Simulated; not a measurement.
# Bi2KIO4, r2SCAN: a self-consistent calculation at fixed positions

Program: an electronic-structure code (development build), plane waves with its own PAW datasets. The cell is a known structure type with other elements put in, then strained and with its atoms displaced. It was generated, and needn't be a real material.

## Input

Lengths are in Å, energies in eV and positions fractional. Keys for the starting density, mixing and convergence are left out.

```yaml
crystal:
  lattice:
    - [3.963953, -0.00064, 8.0e-06]
    - [-0.00064, 3.963235, 0.001545]
    - [1.9e-05, 0.003787, 9.714436]
  atoms:
    - { symbol: Bi, position: [0.501242, 0.494124, 0.738632] }
    - { symbol: Bi, position: [0.494875, 0.504146, 0.255837] }
    - { symbol: K, position: [0.004892, 0.001136, 0.999826] }
    - { symbol: I, position: [0.00018, 0.996519, 0.497829] }
    - { symbol: O, position: [0.500735, 0.017473, 0.858342] }
    - { symbol: O, position: [2.4e-05, 0.510863, 0.855866] }
    - { symbol: O, position: [0.508001, 0.997563, 0.140795] }
    - { symbol: O, position: [0.006782, 0.498069, 0.140142] }
kpoints:
  mp_grid: { grid: [5, 5, 2], shift: [0.0, 0.0, 0.5] }
magnetization:
  spin_polarized: false
scf:
  occupations: { method: fermi_dirac }
  lower_state_search: "off"
hamiltonian:
  pseudopotentials: { kind: paw }
  xc: r2scan
basis:
  ecutwfc: 500
```

## Result

- Free energy: -36161.9436 eV per cell, -4520.2429 eV per atom (its zero depends on the PAW datasets)
- Energy extrapolated to zero smearing: -36161.8166 eV per cell
- Valence electrons: 80
- k-points at the start of the run: 25
- Spin: not polarised

Electrons near each atom are the smooth valence density's integral over a sphere (radii in Å: Bi 1.40, K 1.40, I 1.40, O 0.95). The spheres may overlap, only waves up to 11 Å⁻¹ are summed, and the values aren't ionic charges.

| Atom | Electrons |
|---|---|
| Bi 1 | 12.61 |
| Bi 2 | 12.62 |
| K 3 | 8.18 |
| I 4 | 15.11 |
| O 5 | 5.53 |
| O 6 | 5.53 |
| O 7 | 5.54 |
| O 8 | 5.54 |

Long-wave Fourier components of the smooth valence density, as its integral over the cell times exp(-iG·r), in electrons:

| h k l | d, Å | Re | Im |
|---|---|---|---|
| 0 0 1 | 9.714 | 5.72 | -0.12 |
| 0 0 2 | 4.857 | -6.03 | -0.45 |
| 1 0 0 | 3.964 | -0.96 | -0.38 |
| 0 1 0 | 3.963 | -0.98 | -0.07 |
| 0 1 1 | 3.671 | -3.84 | -0.63 |
| 1 0 1 | 3.670 | -5.01 | -0.21 |
| 1 0 -1 | 3.670 | -4.31 | -0.05 |
| 0 1 -1 | 3.669 | -5.32 | -0.21 |
| 0 0 3 | 3.238 | -19.2 | -0.66 |
| 0 1 2 | 3.072 | 31.7 | 1.15 |
| 1 0 2 | 3.071 | 31.4 | 0.80 |
| 1 0 -2 | 3.071 | 31.3 | -0.80 |
| 0 1 -2 | 3.070 | 31.4 | -0.57 |
| 1 -1 0 | 2.803 | 11.8 | -0.46 |

This state isn't known to be the ground state.
